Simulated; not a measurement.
# Pb2O7N2F2, r2SCAN: a self-consistent calculation at fixed positions

Program: an electronic-structure code (development build), plane waves with its own PAW datasets. The cell matches entry 7120415 of the Crystallography Open Database, at 0.997 times its volume per atom.

## Input

Lengths are in Å, energies in eV and positions fractional. Keys for the starting density, mixing and convergence are left out.

```yaml
crystal:
  lattice:
    - [-5.163076, 0.0, 0.0]
    - [0.0, 0.0, 4.901046]
    - [0.0, 7.517748, 2.450523]
  atoms:
    - { symbol: Pb, position: [0.0, 0.11948, 0.75804] }
    - { symbol: Pb, position: [0.0, 0.87752, 0.24196] }
    - { symbol: O, position: [0.5, 0.2883, 0.7654] }
    - { symbol: O, position: [0.5, 0.0537, 0.2346] }
    - { symbol: O, position: [0.2881, 0.6774, 0.6252] }
    - { symbol: O, position: [0.7119, 0.3026, 0.3748] }
    - { symbol: O, position: [0.7119, 0.6774, 0.6252] }
    - { symbol: O, position: [0.2881, 0.3026, 0.3748] }
    - { symbol: "N", position: [0.5, 0.5503, 0.6754] }
    - { symbol: "N", position: [0.5, 0.2257, 0.3246] }
    - { symbol: F, position: [0.746, 0.768, 0.0] }
    - { symbol: F, position: [0.254, 0.768, 0.0] }
    - { symbol: O, position: [0.0, 0.282, 0.0] }
kpoints:
  mp_grid: { grid: [4, 4, 3], shift: [0.5, 0.0, 0.0] }
magnetization:
  spin_polarized: false
scf:
  occupations: { method: fermi_dirac }
  lower_state_search: "off"
hamiltonian:
  pseudopotentials: { kind: paw }
  xc: r2scan
basis:
  ecutwfc: 500
```

## Result

- Free energy: -30195.2853 eV per cell, -2322.7143 eV per atom (its zero depends on the PAW datasets)
- Energy extrapolated to zero smearing: -30195.0888 eV per cell
- Valence electrons: 94
- k-points at the start of the run: 14
- Spin: not polarised

Electrons near each atom are the smooth valence density's integral over a sphere (radii in Å: Pb 1.40, O 0.95, N 1.02, F 0.96). The spheres may overlap, only waves up to 11 Å⁻¹ are summed, and the values aren't ionic charges.

| Atom | Electrons |
|---|---|
| Pb 1 | 11.71 |
| Pb 2 | 11.71 |
| O 3 | 5.94 |
| O 4 | 5.94 |
| O 5 | 5.94 |
| O 6 | 5.94 |
| O 7 | 5.94 |
| O 8 | 5.94 |
| N 9 | 6.64 |
| N 10 | 6.64 |
| F 11 | 6.58 |
| F 12 | 6.58 |
| O 13 | 5.36 |

Long-wave Fourier components of the smooth valence density, as its integral over the cell times exp(-iG·r), in electrons:

| h k l | d, Å | Re | Im |
|---|---|---|---|
| 0 0 1 | 7.518 | 1.54 | 0.00 |
| 1 0 0 | 5.163 | 2.61 | 0.00 |
| 0 1 0 | 4.660 | 7.72 | -2.36 |
| 0 1 1 | 4.660 | 7.72 | -2.36 |
| 1 0 1 | 4.256 | 11.5 | 0.00 |
| 1 0 -1 | 4.256 | 11.5 | 0.00 |
| 0 0 2 | 3.759 | -14.4 | 0.00 |
| 0 1 2 | 3.504 | 9.08 | 17.2 |
| 0 1 -1 | 3.504 | 9.08 | 17.2 |
| 1 1 0 | 3.459 | 12.1 | 3.63 |
| 1 1 1 | 3.459 | 12.1 | 3.63 |
| 1 -1 0 | 3.459 | 12.1 | -3.63 |
| 1 -1 -1 | 3.459 | 12.1 | -3.63 |
| 1 0 2 | 3.039 | 1.19 | 0.00 |

This state isn't known to be the ground state.
